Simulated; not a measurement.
# Co4Mn4Sc4, LDA: a self-consistent calculation at fixed positions

Program: an electronic-structure code (development build), plane waves with its own PAW datasets. The cell is disordered. It was generated, and needn't be a real material.

## Input

Lengths are in Å, energies in eV and positions fractional. Keys for the starting density, mixing and convergence are left out.

```yaml
crystal:
  lattice:
    - [4.690881, -0.65852, 0.613456]
    - [-0.282167, 6.794463, 0.697074]
    - [-0.506465, 0.212504, 5.13573]
  atoms:
    - { symbol: Co, position: [0.104395, 0.211935, 0.051763] }
    - { symbol: Co, position: [0.293144, 0.788912, 0.544166] }
    - { symbol: Co, position: [0.303661, 0.55151, 0.301589] }
    - { symbol: Co, position: [0.077841, 0.070627, 0.685652] }
    - { symbol: Mn, position: [0.336118, 0.501671, 0.813156] }
    - { symbol: Mn, position: [0.535456, 0.023376, 0.7604] }
    - { symbol: Mn, position: [0.648809, 0.882195, 0.225436] }
    - { symbol: Mn, position: [0.41874, 0.214199, 0.372988] }
    - { symbol: Sc, position: [0.147099, 0.857815, 0.093253] }
    - { symbol: Sc, position: [0.843736, 0.360661, 0.696025] }
    - { symbol: Sc, position: [0.787858, 0.744577, 0.672502] }
    - { symbol: Sc, position: [0.789202, 0.508813, 0.191323] }
kpoints:
  mp_grid: { grid: [4, 3, 4], shift: [0.5, 0.5, 0.5] }
magnetization:
  spin_polarized: false
scf:
  occupations: { method: fermi_dirac, width: 0.0467 }
  lower_state_search: "off"
hamiltonian:
  pseudopotentials: { kind: paw }
  xc: lda
basis:
  ecutwfc: 420
```

## Result

- Free energy: -43965.6995 eV per cell, -3663.8083 eV per atom (its zero depends on the PAW datasets)
- Energy extrapolated to zero smearing: -43965.6225 eV per cell
- Valence electrons: 172
- k-points at the start of the run: 24
- Spin: not polarised

Electrons near each atom are the smooth valence density's integral over a sphere (radii in Å: Co 1.39, Mn 1.40, Sc 1.40). The spheres may overlap, only waves up to 11 Å⁻¹ are summed, and the values aren't ionic charges.

| Atom | Electrons |
|---|---|
| Co 1 | 17.03 |
| Co 2 | 17.47 |
| Co 3 | 17.11 |
| Co 4 | 17.26 |
| Mn 5 | 14.80 |
| Mn 6 | 15.02 |
| Mn 7 | 14.78 |
| Mn 8 | 14.81 |
| Sc 9 | 10.32 |
| Sc 10 | 10.11 |
| Sc 11 | 10.25 |
| Sc 12 | 10.05 |

Long-wave Fourier components of the smooth valence density, as its integral over the cell times exp(-iG·r), in electrons:

| h k l | d, Å | Re | Im |
|---|---|---|---|
| 0 1 0 | 6.664 | 9.98 | 2.51 |
| 0 0 1 | 5.103 | -8.75 | 4.73 |
| 1 0 0 | 4.705 | -7.74 | -31.8 |
| 0 1 1 | 4.388 | 3.58 | 1.89 |
| 1 -1 0 | 4.195 | 6.48 | 16.5 |
| 0 1 -1 | 3.782 | -7.63 | -26.3 |
| 1 1 0 | 3.568 | -0.65 | -7.47 |
| 1 0 1 | 3.551 | 13.2 | 14.8 |
| 1 0 -1 | 3.374 | 17.4 | -3.85 |
| 0 2 0 | 3.332 | 5.34 | -2.98 |
| 1 -1 -1 | 3.324 | 12.5 | 12.0 |
| 1 -1 1 | 3.163 | 15.4 | 6.81 |
| 1 1 1 | 3.105 | 2.23 | 2.47 |
| 0 2 1 | 3.008 | 15.5 | 14.5 |

This state isn't known to be the ground state.
